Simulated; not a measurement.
# C2SiH5, PBE: a self-consistent calculation at fixed positions

Program: an electronic-structure code (development build), plane waves with its own PAW datasets. The system is an isolated atom, molecule or cluster in a periodic box.

## Input

Lengths are in Å, energies in eV and positions fractional. Keys for the starting density, mixing and convergence are left out.

```yaml
crystal:
  lattice:
    - [12.18835, 0.0, 0.0]
    - [0.0, 10.730819, 0.0]
    - [0.0, 0.0, 12.057204]
  atoms:
    - { symbol: C, position: [0.470525147, 0.520045737, 0.446292246] }
    - { symbol: C, position: [0.415097461, 0.422262124, 0.405295326], spin: 1.0 }
    - { symbol: Si, position: [0.571673203, 0.496259048, 0.556379339] }
    - { symbol: H, position: [0.458194326, 0.611179453, 0.408466984] }
    - { symbol: H, position: [0.35851122, 0.431416739, 0.338180449] }
    - { symbol: H, position: [0.634976895, 0.388820547, 0.539043199] }
    - { symbol: H, position: [0.515337164, 0.484943363, 0.661819551] }
    - { symbol: H, position: [0.64148878, 0.603435613, 0.559097608] }
kpoints:
  mp_grid: { grid: [1, 1, 1], shift: [0.0, 0.0, 0.0] }
magnetization:
  spin_polarized: true
scf:
  occupations: { method: gaussian, width: 0.1063 }
hamiltonian:
  pseudopotentials: { kind: paw }
  xc: pbe
basis:
  ecutwfc: 420
```

## Result

- Free energy: -1213.8109 eV per cell, -151.7264 eV per atom (its zero depends on the PAW datasets)
- Energy extrapolated to zero smearing: -1213.8109 eV per cell
- Valence electrons: 17
- k-points at the start of the run: 1
- Spin: collinear
- Total spin moment of the cell: about 1.0 μB

Electrons near each atom are the smooth valence density's integral over a sphere (radii in Å: C 1.06, Si 1.40, H 0.66). The spheres may overlap, only waves up to 11 Å⁻¹ are summed, and the values aren't ionic charges. The spin moments are the program's own, from other spheres that don't overlap.

| Atom | Electrons | Spin moment, μB |
|---|---|---|
| C 1 | 4.50 | -0.01 |
| C 2 | 4.15 | 0.17 |
| Si 3 | 4.38 | 0.00 |
| H 4 | 0.85 | 0.03 |
| H 5 | 0.88 | 0.03 |
| H 6 | 0.77 | 0.00 |
| H 7 | 0.75 | 0.00 |
| H 8 | 0.76 | 0.00 |

Long-wave Fourier components of the smooth valence density, as its integral over the cell times exp(-iG·r), in electrons:

| h k l | d, Å | Re | Im |
|---|---|---|---|
| 1 0 0 | 12.188 | -14.2 | -0.46 |
| 0 0 1 | 12.057 | -14.0 | -2.04 |
| 0 1 0 | 10.731 | -14.9 | -1.37 |
| 1 0 1 | 8.572 | 8.72 | 1.74 |
| 1 0 -1 | 8.572 | 14.8 | -1.76 |
| 1 1 0 | 8.054 | 11.7 | 1.45 |
| 1 -1 0 | 8.054 | 13.5 | -0.47 |
| 0 1 1 | 8.016 | 11.4 | 2.62 |
| 0 1 -1 | 8.016 | 13.1 | -0.78 |
| 1 1 1 | 6.697 | -6.63 | -1.59 |
| 1 1 -1 | 6.697 | -12.9 | 0.14 |
| 1 -1 1 | 6.697 | -8.91 | -1.48 |
| 1 -1 -1 | 6.697 | -13.0 | 2.55 |
| 2 0 0 | 6.094 | 7.95 | 1.34 |

This state isn't known to be the ground state.
